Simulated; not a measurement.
# Mn4Br12Rb4Ag, r2SCAN: a self-consistent calculation at fixed positions

Program: an electronic-structure code (development build), plane waves with its own PAW datasets. The cell is a crystal's, with a point defect. It was generated, and needn't be a real material.

## Input

Lengths are in Å, energies in eV and positions fractional. Keys for the starting density, mixing and convergence are left out.

```yaml
crystal:
  lattice:
    - [3.914652, 6.567885, -0.2236]
    - [-3.944604, 6.368312, 6.306932]
    - [3.847085, -6.745742, 6.638029]
  atoms:
    - { symbol: Mn, position: [0.039628, 0.997986, 0.006224] }
    - { symbol: Mn, position: [0.97722, 0.501413, 0.496882] }
    - { symbol: Mn, position: [0.985369, 0.269188, 0.240838] }
    - { symbol: Mn, position: [0.010918, 0.745455, 0.750514] }
    - { symbol: Br, position: [0.150734, 0.21392, 0.048691] }
    - { symbol: Br, position: [0.171973, 0.715857, 0.552834] }
    - { symbol: Br, position: [0.81466, 0.542883, 0.195231] }
    - { symbol: Br, position: [0.83281, 0.032337, 0.708071] }
    - { symbol: Br, position: [0.661549, 0.208401, 0.033135] }
    - { symbol: Br, position: [0.687014, 0.711677, 0.540924] }
    - { symbol: Br, position: [0.84231, 0.305227, 0.466451] }
    - { symbol: Br, position: [0.832219, 0.807971, 0.949365] }
    - { symbol: Br, position: [0.169591, 0.966452, 0.303908] }
    - { symbol: Br, position: [0.15833, 0.469059, 0.796057] }
    - { symbol: Br, position: [0.344649, 0.280623, 0.468648] }
    - { symbol: Br, position: [0.31226, 0.807507, 0.963605] }
    - { symbol: Rb, position: [0.348032, 0.551632, 0.230074] }
    - { symbol: Rb, position: [0.335423, 0.041461, 0.714627] }
    - { symbol: Rb, position: [0.662433, 0.958453, 0.306267] }
    - { symbol: Rb, position: [0.673351, 0.47318, 0.805446] }
    - { symbol: Ag, position: [0.710899, 0.21876, 0.575251] }
kpoints:
  mp_grid: { grid: [3, 2, 2], shift: [0.5, 0.0, 0.0] }
magnetization:
  spin_polarized: false
scf:
  occupations: { method: fermi_dirac }
  lower_state_search: "off"
hamiltonian:
  pseudopotentials: { kind: paw }
  xc: r2scan
basis:
  ecutwfc: 500
```

## Result

- Free energy: -69858.6180 eV per cell, -3326.6009 eV per atom (its zero depends on the PAW datasets)
- Energy extrapolated to zero smearing: -69858.3660 eV per cell
- Valence electrons: 199
- k-points at the start of the run: 8
- Spin: not polarised

Electrons near each atom are the smooth valence density's integral over a sphere (radii in Å: Mn 1.40, Br 1.40, Rb 1.40, Ag 1.40). The spheres may overlap, only waves up to 11 Å⁻¹ are summed, and the values aren't ionic charges.

| Atom | Electrons |
|---|---|
| Mn 1 | 14.10 |
| Mn 2 | 14.03 |
| Mn 3 | 13.94 |
| Mn 4 | 14.03 |
| Br 5 | 6.14 |
| Br 6 | 6.08 |
| Br 7 | 6.09 |
| Br 8 | 6.43 |
| Br 9 | 6.06 |
| Br 10 | 6.11 |
| Br 11 | 6.49 |
| Br 12 | 6.09 |
| Br 13 | 6.06 |
| Br 14 | 6.08 |
| Br 15 | 6.17 |
| Br 16 | 6.15 |
| Rb 17 | 7.42 |
| Rb 18 | 7.43 |
| Rb 19 | 7.43 |
| Rb 20 | 7.44 |
| Ag 21 | 18.67 |

Long-wave Fourier components of the smooth valence density, as its integral over the cell times exp(-iG·r), in electrons:

| h k l | d, Å | Re | Im |
|---|---|---|---|
| 0 0 1 | 9.387 | -15.8 | 8.84 |
| 0 1 0 | 9.226 | 2.79 | -15.7 |
| 1 0 -1 | 6.748 | 11.1 | -18.6 |
| 1 0 0 | 6.716 | 47.5 | 16.7 |
| 0 1 -1 | 6.703 | 41.4 | 10.6 |
| 1 1 -1 | 6.554 | 44.9 | -16.0 |
| 0 1 1 | 6.463 | 3.23 | 16.5 |
| 1 1 0 | 6.411 | 14.9 | 0.57 |
| 1 -1 0 | 4.794 | -19.8 | -8.29 |
| 1 -1 -1 | 4.760 | 7.91 | 6.38 |
| 1 0 -2 | 4.743 | -9.23 | 9.39 |
| 1 1 -2 | 4.718 | 5.34 | 12.6 |
| 1 0 1 | 4.710 | -0.64 | -18.0 |
| 0 0 2 | 4.693 | 6.40 | -12.0 |

This state isn't known to be the ground state.
